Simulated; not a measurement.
# Co2S4Mn2, r2SCAN +U with spin-orbit coupling: a self-consistent calculation at fixed positions

Program: an electronic-structure code (development build), plane waves with its own PAW datasets. The cell is a known structure type with other elements put in, at an estimated volume. It was generated, and needn't be a real material.

## Input

Lengths are in Å, energies in eV and positions fractional. Keys for the starting density, mixing and convergence are left out.

```yaml
crystal:
  lattice:
    - [0.0, 5.482501, 0.0]
    - [5.482501, 0.0, 0.0]
    - [2.74125, 2.74125, -4.988495]
  atoms:
    - { symbol: Co, position: [0.0, 0.0, 0.0], spin: 3, spin_axis: [0.6682, -0.18783, -0.71988] }
    - { symbol: Co, position: [0.75, 0.25, 0.5], spin: 3, spin_axis: [0.6682, -0.18783, -0.71988] }
    - { symbol: S, position: [0.375, 0.415, 0.75] }
    - { symbol: S, position: [0.585, 0.125, 0.25] }
    - { symbol: S, position: [0.875, 0.835, 0.75] }
    - { symbol: S, position: [0.165, 0.625, 0.25] }
    - { symbol: Mn, position: [0.5, 0.5, 0.0], spin: 4.5, spin_axis: [0.6682, -0.18783, -0.71988] }
    - { symbol: Mn, position: [0.25, 0.75, 0.5], spin: 4.5, spin_axis: [0.6682, -0.18783, -0.71988] }
kpoints:
  mp_grid: { grid: [4, 4, 4], shift: [0.0, 0.0, 0.5] }
magnetization:
  noncollinear: true
  spin_orbit: true
scf:
  occupations: { method: cold, width: 0.0134 }
hamiltonian:
  pseudopotentials: { kind: paw_fr }
  xc: r2scan
  hubbard:
    projectors: all-electron-ortho-atomic
    sites:
      - { species: Co, l: d, u_eff: 6.14 }
      - { species: Mn, l: d, u_eff: 4.95 }
basis:
  ecutwfc: 500
```

## Result

- Free energy: -21687.1591 eV per cell, -2710.8949 eV per atom (its zero depends on the PAW datasets)
- Energy extrapolated to zero smearing: -21687.1591 eV per cell
- Valence electrons: 88
- k-points at the start of the run: 64
- Spin: spinor wavefunctions
- Total spin moment of the cell: about (0.0, 0.0, 0.0) μB

Electrons near each atom are the smooth valence density's integral over a sphere (radii in Å: Co 1.39, S 1.32, Mn 1.40). The spheres may overlap, only waves up to 11 Å⁻¹ are summed, and the values aren't ionic charges. The spin moments are the program's own, under a smooth weight round each atom that overlaps its neighbours', so an atom can show some of a neighbour's spin and they needn't add up to the total.

| Atom | Electrons | Spin moment (x, y, z), μB |
|---|---|---|
| Co 1 | 15.99 | -1.77, 0.50, 1.91 |
| Co 2 | 15.99 | 1.77, -0.50, -1.91 |
| S 3 | 5.73 | 0.00, 0.00, 0.00 |
| S 4 | 5.73 | 0.00, 0.00, 0.00 |
| S 5 | 5.73 | 0.00, 0.00, 0.00 |
| S 6 | 5.73 | 0.00, 0.00, 0.00 |
| Mn 7 | 14.88 | -2.67, 0.75, 2.88 |
| Mn 8 | 14.88 | 2.67, -0.75, -2.88 |

Eigenvalues of the Hubbard occupation matrices (spin and orbital together):

- Co 1 3d: 0.06 0.06 0.10 1.00 1.00 1.00 1.00 1.00 1.00 1.00
- Co 2 3d: 0.06 0.06 0.10 1.00 1.00 1.00 1.00 1.00 1.00 1.00
- Mn 7 3d: 0.04 0.05 0.11 0.12 0.13 0.98 0.98 0.98 0.99 0.99
- Mn 8 3d: 0.04 0.05 0.11 0.12 0.13 0.98 0.98 0.98 0.99 0.99

Long-wave Fourier components of the smooth valence density, as its integral over the cell times exp(-iG·r), in electrons:

| h k l | d, Å | Re | Im |
|---|---|---|---|
| 0 1 0 | 4.805 | 0.48 | -0.48 |
| 1 0 0 | 4.805 | 0.48 | 0.48 |
| 0 1 1 | 4.805 | 0.48 | 0.48 |
| 1 0 1 | 4.805 | 0.48 | -0.48 |
| 1 1 0 | 3.061 | 45.9 | 10.9 |
| 1 -1 1 | 3.061 | 45.9 | 10.9 |
| 1 -1 -1 | 3.061 | 45.9 | -10.9 |
| 1 1 2 | 3.061 | 45.9 | -10.9 |
| 0 1 -1 | 2.843 | 2.92 | 2.92 |
| 1 0 -1 | 2.843 | 2.92 | -2.92 |
| 0 1 2 | 2.843 | 2.92 | -2.92 |
| 1 0 2 | 2.843 | 2.92 | 2.92 |
| 0 2 1 | 2.741 | 34.7 | 0.00 |
| 2 0 1 | 2.741 | 34.7 | 0.00 |

This state isn't known to be the ground state.
